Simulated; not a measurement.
# Se10Y10O3ZrCa, PBE: a self-consistent calculation at fixed positions

Program: an electronic-structure code (development build), plane waves with its own PAW datasets. The cell is a stack of two films. It was generated, and needn't be a real material.

## Input

Lengths are in Å, energies in eV and positions fractional. Keys for the starting density, mixing and convergence are left out.

```yaml
crystal:
  lattice:
    - [4.09549, 0.014586, 0.026568]
    - [-0.014586, -4.045941, 0.005981]
    - [0.219958, -0.049514, 33.774131]
  atoms:
    - { symbol: Se, position: [0.571261, 0.570737, 0.051754] }
    - { symbol: Se, position: [0.188598, 0.037015, 0.129256] }
    - { symbol: Se, position: [0.575883, 0.622194, 0.216352] }
    - { symbol: Se, position: [0.086502, 0.007479, 0.300535] }
    - { symbol: Se, position: [0.567067, 0.571211, 0.38989] }
    - { symbol: Se, position: [0.156825, 0.050467, 0.47528] }
    - { symbol: Se, position: [0.612604, 0.51234, 0.552055] }
    - { symbol: Se, position: [0.072017, 0.052061, 0.638976] }
    - { symbol: Se, position: [0.619039, 0.610678, 0.737074] }
    - { symbol: Se, position: [0.055302, 0.059379, 0.8173] }
    - { symbol: "Y", position: [0.065107, 0.084828, 0.046449] }
    - { symbol: "Y", position: [0.595035, 0.527319, 0.124818] }
    - { symbol: "Y", position: [0.100032, 0.034657, 0.218313] }
    - { symbol: "Y", position: [0.568085, 0.553838, 0.29772] }
    - { symbol: "Y", position: [0.106595, 0.01521, 0.38482] }
    - { symbol: "Y", position: [0.631474, 0.566663, 0.477999] }
    - { symbol: "Y", position: [0.032595, 0.005508, 0.553904] }
    - { symbol: "Y", position: [0.561319, 0.588644, 0.653644] }
    - { symbol: "Y", position: [0.131129, 0.087889, 0.723829] }
    - { symbol: "Y", position: [0.551462, 0.532464, 0.813657] }
    - { symbol: O, position: [0.895877, 0.732428, 0.958621] }
    - { symbol: O, position: [0.281251, 0.78054, 0.898043] }
    - { symbol: O, position: [0.412568, 0.315289, 0.970264] }
    - { symbol: Zr, position: [0.359777, 0.85195, 0.956489] }
    - { symbol: Ca, position: [0.870343, 0.260574, 0.895412] }
kpoints:
  mp_grid: { grid: [5, 5, 1], shift: [0.0, 0.5, 0.5] }
magnetization:
  spin_polarized: false
scf:
  occupations: { method: gaussian, width: 0.0156 }
  lower_state_search: "off"
hamiltonian:
  pseudopotentials: { kind: paw }
  xc: pbe
basis:
  ecutwfc: 420
```

## Result

- Free energy: -100916.7240 eV per cell, -4036.6690 eV per atom (its zero depends on the PAW datasets)
- Energy extrapolated to zero smearing: -100916.7232 eV per cell
- Valence electrons: 310
- k-points at the start of the run: 13
- Spin: not polarised

Electrons near each atom are the smooth valence density's integral over a sphere (radii in Å: Se 1.40, Y 1.40, O 0.95, Zr 1.40, Ca 1.40). The spheres may overlap, only waves up to 11 Å⁻¹ are summed, and the values aren't ionic charges.

| Atom | Electrons |
|---|---|
| Se 1 | 15.31 |
| Se 2 | 15.27 |
| Se 3 | 15.28 |
| Se 4 | 15.26 |
| Se 5 | 15.21 |
| Se 6 | 15.24 |
| Se 7 | 15.34 |
| Se 8 | 15.19 |
| Se 9 | 15.26 |
| Se 10 | 15.18 |
| Y 11 | 8.85 |
| Y 12 | 9.15 |
| Y 13 | 9.01 |
| Y 14 | 8.96 |
| Y 15 | 8.93 |
| Y 16 | 9.05 |
| Y 17 | 9.04 |
| Y 18 | 8.90 |
| Y 19 | 8.92 |
| Y 20 | 8.97 |
| O 21 | 5.68 |
| O 22 | 5.60 |
| O 23 | 5.68 |
| Zr 24 | 10.60 |
| Ca 25 | 8.36 |

Long-wave Fourier components of the smooth valence density, as its integral over the cell times exp(-iG·r), in electrons:

| h k l | d, Å | Re | Im |
|---|---|---|---|
| 0 0 1 | 33.772 | -3.78 | -4.04 |
| 0 0 2 | 16.886 | 0.07 | -5.29 |
| 0 0 3 | 11.257 | -3.21 | -5.70 |
| 0 0 4 | 8.443 | 8.96 | -5.71 |
| 0 0 5 | 6.754 | -6.91 | 2.07 |
| 0 0 6 | 5.629 | -3.63 | 5.26 |
| 0 0 7 | 4.825 | -16.1 | 18.1 |
| 0 0 8 | 4.221 | -6.38 | -1.23 |
| 1 0 0 | 4.095 | -9.82 | -12.1 |
| 1 0 1 | 4.072 | -14.2 | 4.00 |
| 1 0 -1 | 4.059 | 0.94 | -18.5 |
| 0 1 0 | 4.046 | 9.10 | 19.7 |
| 0 1 1 | 4.019 | 7.68 | 2.82 |
| 0 1 -1 | 4.016 | -9.33 | 2.01 |

This state isn't known to be the ground state.
